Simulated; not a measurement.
# H2Hf, PBE: a self-consistent calculation at fixed positions

Program: an electronic-structure code (development build), plane waves with its own PAW datasets. The cell is strained, with displaced atoms. It was generated, and needn't be a real material.

## Input

Lengths are in Å, energies in eV and positions fractional. Keys for the starting density, mixing and convergence are left out.

```yaml
crystal:
  lattice:
    - [-1.732756, 1.746438, 2.150906]
    - [1.774738, -1.752924, 2.189561]
    - [1.693206, 1.713375, -2.156079]
  atoms:
    - { symbol: H, position: [0.791064, 0.304902, 0.594816] }
    - { symbol: H, position: [0.261, 0.646925, 0.496984] }
    - { symbol: Hf, position: [0.116172, 0.091519, 0.038559] }
kpoints:
  mp_grid: { grid: [7, 7, 7], shift: [0.5, 0.0, 0.0] }
magnetization:
  spin_polarized: false
scf:
  occupations: { method: fermi_dirac }
  lower_state_search: "off"
hamiltonian:
  pseudopotentials: { kind: paw }
  xc: pbe
basis:
  ecutwfc: 420
```

## Result

- Free energy: -15753.1247 eV per cell, -5251.0416 eV per atom (its zero depends on the PAW datasets)
- Energy extrapolated to zero smearing: -15753.1108 eV per cell
- Valence electrons: 28
- k-points at the start of the run: 172
- Spin: not polarised

Electrons near each atom are the smooth valence density's integral over a sphere (radii in Å: H 0.66, Hf 1.40). The spheres may overlap, only waves up to 11 Å⁻¹ are summed, and the values aren't ionic charges.

| Atom | Electrons |
|---|---|
| H 1 | 0.76 |
| H 2 | 0.82 |
| Hf 3 | 24.32 |

Long-wave Fourier components of the smooth valence density, as its integral over the cell times exp(-iG·r), in electrons:

| h k l | d, Å | Re | Im |
|---|---|---|---|
| 0 1 0 | 2.735 | 13.0 | -8.94 |
| 0 1 -1 | 2.708 | 15.5 | -5.19 |
| 1 0 0 | 2.701 | 12.1 | -10.8 |
| 1 0 -1 | 2.683 | 14.4 | -7.46 |
| 1 -1 0 | 2.477 | 13.8 | -1.97 |
| 0 0 1 | 2.421 | 13.2 | -3.23 |
| 1 1 -1 | 2.170 | 5.50 | -12.0 |
| 1 -1 -1 | 1.733 | 10.6 | 0.81 |
| 1 -1 1 | 1.730 | 9.87 | -4.31 |
| 0 2 -1 | 1.645 | 6.17 | -6.96 |
| 1 1 0 | 1.625 | 2.99 | -8.76 |
| 2 0 -1 | 1.620 | 3.82 | -8.54 |
| 1 1 -2 | 1.607 | 6.68 | -6.20 |
| 1 -2 0 | 1.480 | 7.34 | 2.89 |

This state isn't known to be the ground state.
